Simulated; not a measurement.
# PrN, LDA +U: a self-consistent calculation at fixed positions

Program: an electronic-structure code (development build), plane waves with its own PAW datasets. The cell is a known structure type with other elements put in, at an estimated volume. It was generated, and needn't be a real material.

## Input

Lengths are in Å, energies in eV and positions fractional. Keys for the starting density, mixing and convergence are left out.

```yaml
crystal:
  lattice:
    - [0.0, 2.50634225, 2.50634225]
    - [2.50634225, 0.0, 2.50634225]
    - [2.50634225, 2.50634225, 0.0]
  atoms:
    - { symbol: Pr, position: [0.0, 0.0, 0.0], spin: 2.0 }
    - { symbol: "N", position: [0.5, 0.5, 0.5] }
kpoints:
  mp_grid: { grid: [6, 6, 6], shift: [0.0, 0.0, 0.0] }
magnetization:
  spin_polarized: true
scf:
  occupations: { method: fermi_dirac }
hamiltonian:
  pseudopotentials: { kind: paw }
  xc: lda
  hubbard:
    projectors: all-electron-ortho-atomic
    sites: [{ species: Pr, l: f, u_eff: 4.28 }]
basis:
  ecutwfc: 420
```

## Result

- Free energy: -7127.7944 eV per cell, -3563.8972 eV per atom (its zero depends on the PAW datasets)
- Energy extrapolated to zero smearing: -7127.7889 eV per cell
- Valence electrons: 18
- k-points at the start of the run: 112 (the crystal's symmetry wasn't imposed)
- Spin: collinear
- Total spin moment of the cell: about 2.0 μB

Electrons near each atom are the smooth valence density's integral over a sphere (radii in Å: Pr 1.40, N 1.02). The spheres may overlap, only waves up to 11 Å⁻¹ are summed, and the values aren't ionic charges. The spin moments are the program's own, from other spheres that don't overlap.

| Atom | Electrons | Spin moment, μB |
|---|---|---|
| Pr 1 | 10.58 | 1.88 |
| N 2 | 4.81 | -0.08 |

Eigenvalues of the Hubbard occupation matrices (spin up; spin down):

- Pr 1 4f: 0.01 0.01 0.02 0.02 0.03 0.97 0.98; 0.00 0.01 0.01 0.01 0.02 0.02 0.02

Long-wave Fourier components of the smooth valence density, as its integral over the cell times exp(-iG·r), in electrons:

| h k l | d, Å | Re | Im |
|---|---|---|---|
| 0 0 1 | 2.894 | 1.96 | 0.00 |
| 0 1 0 | 2.894 | 1.95 | 0.00 |
| 1 0 0 | 2.894 | 1.95 | 0.00 |
| 1 1 1 | 2.894 | 1.95 | 0.00 |
| 0 1 1 | 2.506 | 7.12 | 0.00 |
| 1 0 1 | 2.506 | 7.12 | 0.00 |
| 1 1 0 | 2.506 | 7.12 | 0.00 |
| 0 1 -1 | 1.772 | 3.05 | 0.00 |
| 1 0 -1 | 1.772 | 3.11 | 0.00 |
| 1 1 2 | 1.772 | 3.05 | 0.00 |
| 1 2 1 | 1.772 | 3.12 | 0.00 |
| 1 -1 0 | 1.772 | 3.06 | 0.00 |
| 2 1 1 | 1.772 | 3.06 | 0.00 |
| 0 1 2 | 1.511 | -0.41 | 0.00 |

This state isn't known to be the ground state. An open f shell has many self-consistent states, and a run often ends in a higher one.
